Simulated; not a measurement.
# Rb2Sb2O4, PBE: a self-consistent calculation at fixed positions

Program: an electronic-structure code (development build), plane waves with its own PAW datasets. The cell is a known structure type with other elements put in, at an estimated volume. It was generated, and needn't be a real material.

## Input

Lengths are in Å, energies in eV and positions fractional. Keys for the starting density, mixing and convergence are left out.

```yaml
crystal:
  lattice:
    - [4.042718, 4.87603, 0.0]
    - [4.042718, -4.87603, 0.0]
    - [2.940597, 0.0, -4.724267]
  atoms:
    - { symbol: Rb, position: [0.64782, 0.35218, 0.75] }
    - { symbol: Rb, position: [0.35218, 0.64782, 0.25] }
    - { symbol: Sb, position: [0.08025, 0.91975, 0.75] }
    - { symbol: Sb, position: [0.91975, 0.08025, 0.25] }
    - { symbol: O, position: [0.7868, 0.8742, 0.7015] }
    - { symbol: O, position: [0.1258, 0.2132, 0.7985] }
    - { symbol: O, position: [0.2132, 0.1258, 0.2985] }
    - { symbol: O, position: [0.8742, 0.7868, 0.2015] }
kpoints:
  mp_grid: { grid: [3, 3, 4], shift: [0.0, 0.0, 0.5] }
magnetization:
  spin_polarized: false
scf:
  occupations: { method: fermi_dirac }
  lower_state_search: "off"
hamiltonian:
  pseudopotentials: { kind: paw }
  xc: pbe
basis:
  ecutwfc: 420
```

## Result

- Free energy: -21775.2171 eV per cell, -2721.9021 eV per atom (its zero depends on the PAW datasets)
- Energy extrapolated to zero smearing: -21775.2171 eV per cell
- Valence electrons: 72
- k-points at the start of the run: 12
- Spin: not polarised

Electrons near each atom are the smooth valence density's integral over a sphere (radii in Å: Rb 1.40, Sb 1.40, O 0.95). The spheres may overlap, only waves up to 11 Å⁻¹ are summed, and the values aren't ionic charges.

| Atom | Electrons |
|---|---|
| Rb 1 | 7.45 |
| Rb 2 | 7.45 |
| Sb 3 | 13.51 |
| Sb 4 | 13.51 |
| O 5 | 5.70 |
| O 6 | 5.70 |
| O 7 | 5.70 |
| O 8 | 5.70 |

Long-wave Fourier components of the smooth valence density, as the integral over the cell of the density times exp(-iG·r), in electrons:

| h k l | d, Å | Re | Im |
|---|---|---|---|
| 0 1 0 | 5.613 | 24.0 | 0.00 |
| 1 0 0 | 5.613 | 24.0 | 0.00 |
| 1 -1 0 | 4.876 | 27.5 | 0.00 |
| 0 1 1 | 4.770 | -0.05 | 0.00 |
| 1 0 1 | 4.770 | 0.05 | 0.00 |
| 1 1 0 | 3.432 | 18.7 | 0.00 |
| 1 -1 1 | 3.393 | 15.8 | 0.00 |
| 1 -1 -1 | 3.393 | -15.8 | 0.00 |
| 0 2 1 | 3.063 | -30.9 | 0.00 |
| 2 0 1 | 3.063 | 30.9 | 0.00 |
| 0 1 -1 | 3.027 | -1.54 | 0.00 |
| 1 0 -1 | 3.027 | 1.54 | 0.00 |
| 1 -2 0 | 2.938 | 14.1 | 0.00 |
| 2 -1 0 | 2.938 | 14.1 | 0.00 |

This state isn't known to be the ground state.
